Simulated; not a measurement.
# Ba2CaOsO6, PBE: a self-consistent calculation at fixed positions

Program: an electronic-structure code (development build), plane waves with its own PAW datasets. The cell is a slab in vacuum. It was generated, and needn't be a real material.

## Input

Lengths are in Å, energies in eV and positions fractional. Keys for the starting density, mixing and convergence are left out.

```yaml
crystal:
  lattice:
    - [6.263141, 0.0, 0.0]
    - [3.115294, 5.287851, 0.0]
    - [0.0, 0.0, 12.661411]
  atoms:
    - { symbol: Ba, position: [0.616085, 0.509256, 0.318321] }
    - { symbol: Ba, position: [0.856138, 0.848135, 0.144641] }
    - { symbol: Ca, position: [0.570113, 0.47544, 0.045683] }
    - { symbol: Os, position: [0.189597, 0.186013, 0.242428] }
    - { symbol: O, position: [0.369913, 0.38268, 0.141864] }
    - { symbol: O, position: [0.034817, 0.512534, 0.336299] }
    - { symbol: O, position: [0.030857, 0.03024, 0.328844] }
    - { symbol: O, position: [0.444106, 0.865561, 0.150756] }
    - { symbol: O, position: [0.543484, 0.057328, 0.329416] }
    - { symbol: O, position: [0.902172, 0.33869, 0.126645] }
kpoints:
  mp_grid: { grid: [4, 4, 1], shift: [0.0, 0.0, 0.0] }
magnetization:
  spin_polarized: false
scf:
  occupations: { method: fermi_dirac }
  lower_state_search: "off"
hamiltonian:
  pseudopotentials: { kind: paw }
  xc: pbe
basis:
  ecutwfc: 420
```

## Result

- Free energy: -28505.2150 eV per cell, -2850.5215 eV per atom (its zero depends on the PAW datasets)
- Energy extrapolated to zero smearing: -28505.0528 eV per cell
- Valence electrons: 82
- k-points at the start of the run: 10
- Spin: not polarised

Electrons near each atom are the smooth valence density's integral over a sphere (radii in Å: Ba 1.40, Ca 1.40, Os 1.40, O 0.95). The spheres may overlap, only waves up to 11 Å⁻¹ are summed, and the values aren't ionic charges.

| Atom | Electrons |
|---|---|
| Ba 1 | 7.35 |
| Ba 2 | 7.34 |
| Ca 3 | 8.87 |
| Os 4 | 14.48 |
| O 5 | 5.56 |
| O 6 | 5.46 |
| O 7 | 5.47 |
| O 8 | 5.56 |
| O 9 | 5.41 |
| O 10 | 5.60 |

Long-wave Fourier components of the smooth valence density, as its integral over the cell times exp(-iG·r), in electrons:

| h k l | d, Å | Re | Im |
|---|---|---|---|
| 0 0 1 | 12.661 | 14.1 | -63.4 |
| 0 0 2 | 6.331 | -25.4 | -9.96 |
| 1 0 0 | 5.396 | -2.18 | -2.58 |
| 1 1 0 | 5.382 | -5.33 | -11.9 |
| 0 1 0 | 5.288 | -3.74 | -14.2 |
| 1 0 1 | 4.964 | -13.0 | 0.69 |
| 1 0 -1 | 4.964 | -1.34 | 4.82 |
| 1 1 1 | 4.953 | -4.80 | 7.47 |
| 1 1 -1 | 4.953 | 15.2 | -11.2 |
| 0 1 1 | 4.879 | -19.4 | -2.82 |
| 0 1 -1 | 4.879 | 5.51 | 1.28 |
| 0 0 3 | 4.221 | 5.31 | -2.34 |
| 1 0 2 | 4.107 | -7.53 | 16.4 |
| 1 0 -2 | 4.107 | -8.01 | 5.54 |

This state isn't known to be the ground state.
